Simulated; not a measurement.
# TeHCO, a composed functional: a self-consistent calculation at fixed positions

Program: an electronic-structure code (development build), plane waves with its own PAW datasets. The system is an isolated atom, molecule or cluster in a periodic box.

## Input

Lengths are in Å, energies in eV and positions fractional. Keys for the starting density, mixing and convergence are left out.

```yaml
crystal:
  lattice:
    - [13.795958, 0.0, 0.0]
    - [0.0, 13.795958, 0.0]
    - [0.0, 0.0, 13.795958]
  atoms:
    - { symbol: Te, position: [0.5, 0.5, 0.5], spin: 1.0 }
    - { symbol: H, position: [0.5, 0.5, 0.621201171], spin: 0.0 }
    - { symbol: C, position: [0.5, 0.5, 0.349904708], spin: 0.0 }
    - { symbol: O, position: [0.5, 0.5, 0.26654696], spin: 0.0 }
kpoints:
  mp_grid: { grid: [1, 1, 1], shift: [0, 0, 0] }
magnetization:
  spin_polarized: true
scf:
  occupations: { method: fermi_dirac }
hamiltonian:
  pseudopotentials: { kind: paw }
  xc: { preset: r2scan0, exx: 0.26 }
basis:
  ecutwfc: 500
```

## Result

- Free energy: -7825.1129 eV per cell, -1956.2782 eV per atom (its zero depends on the PAW datasets)
- Energy extrapolated to zero smearing: -7825.1129 eV per cell
- Valence electrons: 27
- k-points at the start of the run: 1
- Spin: collinear
- Total spin moment of the cell: about 1.0 μB

Electrons near each atom are the smooth valence density's integral over a sphere (radii in Å: Te 1.40, H 0.66, C 1.06, O 0.95). The spheres may overlap, only waves up to 11 Å⁻¹ are summed, and the values aren't ionic charges. The spin moments are the program's own, from other spheres that don't overlap.

| Atom | Electrons | Spin moment, μB |
|---|---|---|
| Te 1 | 14.27 | 0.04 |
| H 2 | 0.61 | 0.37 |
| C 3 | 4.77 | 0.09 |
| O 4 | 6.00 | -0.01 |

Long-wave Fourier components of the smooth valence density, as its integral over the cell times exp(-iG·r), in electrons:

| h k l | d, Å | Re | Im |
|---|---|---|---|
| 0 0 1 | 13.796 | -19.1 | -8.35 |
| 0 1 0 | 13.796 | -26.2 | 0.00 |
| 1 0 0 | 13.796 | -26.2 | 0.00 |
| 0 1 1 | 9.755 | 18.5 | 8.17 |
| 0 1 -1 | 9.755 | 18.5 | -8.17 |
| 1 0 1 | 9.755 | 18.5 | 8.17 |
| 1 0 -1 | 9.755 | 18.5 | -8.17 |
| 1 1 0 | 9.755 | 25.5 | 0.00 |
| 1 -1 0 | 9.755 | 25.5 | 0.00 |
| 1 1 1 | 7.965 | -18.0 | -8.01 |
| 1 1 -1 | 7.965 | -18.0 | 8.01 |
| 1 -1 1 | 7.965 | -18.0 | -8.01 |
| 1 -1 -1 | 7.965 | -18.0 | 8.01 |
| 0 0 2 | 6.898 | 7.86 | 3.57 |

This state isn't known to be the ground state.
